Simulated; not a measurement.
# Cd2P2Se6, r2SCAN: a self-consistent calculation at fixed positions

Program: an electronic-structure code (development build), plane waves with its own PAW datasets. The cell is a known structure type with other elements put in, then strained and with its atoms displaced. It was generated, and needn't be a real material.

## Input

Lengths are in Å, energies in eV and positions fractional. Keys for the starting density, mixing and convergence are left out.

```yaml
crystal:
  lattice:
    - [3.399072, 5.854963, 0.00915]
    - [-3.123661, 5.695955, 0.093514]
    - [-3.303525, 1.907515, 6.728243]
  atoms:
    - { symbol: Cd, position: [0.334319, 0.347445, 0.98836] }
    - { symbol: Cd, position: [0.659459, 0.654772, 0.017392] }
    - { symbol: P, position: [0.064485, 0.882917, 0.162931] }
    - { symbol: P, position: [0.916387, 0.162959, 0.81811] }
    - { symbol: Se, position: [0.763572, 0.137988, 0.25193] }
    - { symbol: Se, position: [0.084878, 0.507024, 0.252898] }
    - { symbol: Se, position: [0.410423, 0.840259, 0.258008] }
    - { symbol: Se, position: [0.237188, 0.861969, 0.733944] }
    - { symbol: Se, position: [0.909404, 0.470842, 0.744042] }
    - { symbol: Se, position: [0.620514, 0.184776, 0.724857] }
kpoints:
  mp_grid: { grid: [3, 4, 3], shift: [0.5, 0.5, 0.5] }
magnetization:
  spin_polarized: false
scf:
  occupations: { method: gaussian, width: 0.2132 }
  lower_state_search: "off"
hamiltonian:
  pseudopotentials: { kind: paw }
  xc: r2scan
basis:
  ecutwfc: 500
```

## Result

- Free energy: -50925.1964 eV per cell, -5092.5196 eV per atom (its zero depends on the PAW datasets)
- Energy extrapolated to zero smearing: -50925.1964 eV per cell
- Valence electrons: 146
- k-points at the start of the run: 18
- Spin: not polarised

Electrons near each atom are the smooth valence density's integral over a sphere (radii in Å: Cd 1.40, P 1.39, Se 1.40). The spheres may overlap, only waves up to 11 Å⁻¹ are summed, and the values aren't ionic charges.

| Atom | Electrons |
|---|---|
| Cd 1 | 18.59 |
| Cd 2 | 18.58 |
| P 3 | 4.96 |
| P 4 | 6.11 |
| Se 5 | 15.12 |
| Se 6 | 15.13 |
| Se 7 | 15.03 |
| Se 8 | 14.99 |
| Se 9 | 15.62 |
| Se 10 | 15.24 |

Long-wave Fourier components of the smooth valence density, as the integral over the cell of the density times exp(-iG·r), in electrons:

| h k l | d, Å | Re | Im |
|---|---|---|---|
| 0 0 1 | 6.666 | 34.3 | -0.60 |
| 1 0 0 | 5.545 | -7.66 | 2.61 |
| 1 1 0 | 5.516 | -1.96 | -3.55 |
| 0 1 1 | 5.401 | -5.39 | -1.36 |
| 1 0 -1 | 5.045 | -9.81 | -2.23 |
| 1 1 1 | 5.039 | -6.31 | 5.70 |
| 0 1 0 | 4.794 | -11.6 | -3.34 |
| 0 1 2 | 3.778 | -16.3 | 1.03 |
| 1 0 1 | 3.759 | -15.4 | 1.24 |
| 1 1 -1 | 3.743 | -16.3 | -6.25 |
| 2 1 0 | 3.385 | -3.94 | 4.76 |
| 0 0 2 | 3.333 | -42.5 | -6.20 |
| 1 1 2 | 3.317 | -18.7 | 0.49 |
| 1 0 -2 | 3.314 | -24.6 | -4.22 |

This state isn't known to be the ground state.
